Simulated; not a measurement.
# S2F2Mo2, a composed functional: a self-consistent calculation at fixed positions

Program: an electronic-structure code (development build), plane waves with its own PAW datasets. The cell is a known structure type with other elements put in, at an estimated volume. It was generated, and needn't be a real material.

## Input

Lengths are in Å, energies in eV and positions fractional. Keys for the starting density, mixing and convergence are left out.

```yaml
crystal:
  lattice:
    - [3.585681, 0.0, 0.0]
    - [0.0, 3.585681, 0.0]
    - [0.0, 0.0, 6.43563]
  atoms:
    - { symbol: S, position: [0.25, 0.25, 0.6461] }
    - { symbol: S, position: [0.75, 0.75, 0.3539] }
    - { symbol: F, position: [0.75, 0.25, 0.0] }
    - { symbol: F, position: [0.25, 0.75, 0.0] }
    - { symbol: Mo, position: [0.25, 0.25, 0.22887] }
    - { symbol: Mo, position: [0.75, 0.75, 0.77113] }
kpoints:
  mp_grid: { grid: [5, 5, 3], shift: [0.0, 0.0, 0.0] }
magnetization:
  spin_polarized: false
scf:
  occupations: { method: cold, width: 0.1887 }
  lower_state_search: "off"
hamiltonian:
  pseudopotentials: { kind: paw }
  xc:
    exchange: { pbe: { weight: 1.0, kappa: 0.589, mu: 0.2265 } }
    correlation: pbe
basis:
  ecutwfc: 420
```

## Result

- Free energy: -13326.2454 eV per cell, -2221.0409 eV per atom (its zero depends on the PAW datasets)
- Energy extrapolated to zero smearing: -13326.2369 eV per cell
- Valence electrons: 54
- k-points at the start of the run: 12
- Spin: not polarised

Electrons near each atom are the smooth valence density's integral over a sphere (radii in Å: S 1.32, F 0.96, Mo 1.40). The spheres may overlap, only waves up to 11 Å⁻¹ are summed, and the values aren't ionic charges.

| Atom | Electrons |
|---|---|
| S 1 | 5.34 |
| S 2 | 5.34 |
| F 3 | 6.71 |
| F 4 | 6.71 |
| Mo 5 | 12.34 |
| Mo 6 | 12.34 |

Long-wave Fourier components of the smooth valence density, as its integral over the cell times exp(-iG·r), in electrons:

| h k l | d, Å | Re | Im |
|---|---|---|---|
| 0 0 1 | 6.436 | 10.2 | 0.00 |
| 0 0 2 | 3.218 | -6.26 | 0.00 |
| 0 1 1 | 3.132 | -11.4 | 0.00 |
| 0 1 -1 | 3.132 | 11.4 | 0.00 |
| 1 0 1 | 3.132 | -11.4 | 0.00 |
| 1 0 -1 | 3.132 | 11.4 | 0.00 |
| 1 1 0 | 2.535 | -6.47 | 0.00 |
| 1 -1 0 | 2.535 | 6.47 | 0.00 |
| 0 1 2 | 2.395 | -6.02 | 0.00 |
| 0 1 -2 | 2.395 | 6.02 | 0.00 |
| 1 0 2 | 2.395 | -6.02 | 0.00 |
| 1 0 -2 | 2.395 | 6.02 | 0.00 |
| 1 1 1 | 2.359 | 9.61 | 0.00 |
| 1 1 -1 | 2.359 | 9.61 | 0.00 |

This state isn't known to be the ground state.
